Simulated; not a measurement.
# Bi3KF6, r2SCAN: a self-consistent calculation at fixed positions

Program: an electronic-structure code (development build), plane waves with its own PAW datasets. The cell is a known structure type with other elements put in, then strained and with its atoms displaced. It was generated, and needn't be a real material.

## Input

Lengths are in Å, energies in eV and positions fractional. Keys for the starting density, mixing and convergence are left out.

```yaml
crystal:
  lattice:
    - [-0.048837, 4.664588, 4.599226]
    - [4.527254, -0.010604, 4.560993]
    - [4.547718, 4.646819, -0.031068]
  atoms:
    - { symbol: Bi, position: [0.00446, 1.5e-05, 0.991978] }
    - { symbol: K, position: [0.505841, 0.517766, 0.49216] }
    - { symbol: F, position: [0.766247, 0.243595, 0.231639] }
    - { symbol: F, position: [0.258197, 0.769414, 0.217095] }
    - { symbol: F, position: [0.243953, 0.766767, 0.765262] }
    - { symbol: F, position: [0.787309, 0.21903, 0.776357] }
    - { symbol: F, position: [0.251773, 0.216154, 0.770715] }
    - { symbol: F, position: [0.759173, 0.767471, 0.251306] }
    - { symbol: Bi, position: [0.252727, 0.249056, 0.245772] }
    - { symbol: Bi, position: [0.740004, 0.742892, 0.746421] }
kpoints:
  mp_grid: { grid: [4, 4, 4], shift: [0.5, 0.5, 0.0] }
magnetization:
  spin_polarized: false
scf:
  occupations: { method: methfessel_paxton, width: 0.1518 }
  lower_state_search: "off"
hamiltonian:
  pseudopotentials: { kind: paw }
  xc: r2scan
basis:
  ecutwfc: 500
```

## Result

- Free energy: -43632.2018 eV per cell, -4363.2202 eV per atom (its zero depends on the PAW datasets)
- Energy extrapolated to zero smearing: -43632.2021 eV per cell
- Valence electrons: 96
- k-points at the start of the run: 32
- Spin: not polarised

Electrons near each atom are the smooth valence density's integral over a sphere (radii in Å: Bi 1.40, K 1.40, F 0.96). The spheres may overlap, only waves up to 11 Å⁻¹ are summed, and the values aren't ionic charges.

| Atom | Electrons |
|---|---|
| Bi 1 | 12.96 |
| K 2 | 7.99 |
| F 3 | 6.71 |
| F 4 | 6.70 |
| F 5 | 6.74 |
| F 6 | 6.76 |
| F 7 | 6.72 |
| F 8 | 6.72 |
| Bi 9 | 12.46 |
| Bi 10 | 12.46 |

Long-wave Fourier components of the smooth valence density, as its integral over the cell times exp(-iG·r), in electrons:

| h k l | d, Å | Re | Im |
|---|---|---|---|
| 1 0 0 | 5.359 | 5.89 | -0.30 |
| 0 0 1 | 5.332 | 9.05 | 0.18 |
| 0 1 0 | 5.299 | 9.10 | 0.96 |
| 1 1 1 | 5.283 | 10.3 | 0.75 |
| 1 0 1 | 4.661 | 9.30 | -0.84 |
| 1 1 0 | 4.595 | 8.83 | -4.73 |
| 0 1 1 | 4.561 | 8.89 | -0.17 |
| 2 1 1 | 3.275 | 19.9 | 3.35 |
| 1 -1 0 | 3.270 | 19.9 | 1.12 |
| 0 1 -1 | 3.270 | 20.4 | -3.25 |
| 1 0 -1 | 3.262 | 19.3 | -2.93 |
| 1 1 2 | 3.250 | 19.9 | 1.76 |
| 1 2 1 | 3.213 | 19.5 | 1.11 |
| 2 0 1 | 2.811 | 0.21 | 1.16 |

This state isn't known to be the ground state.
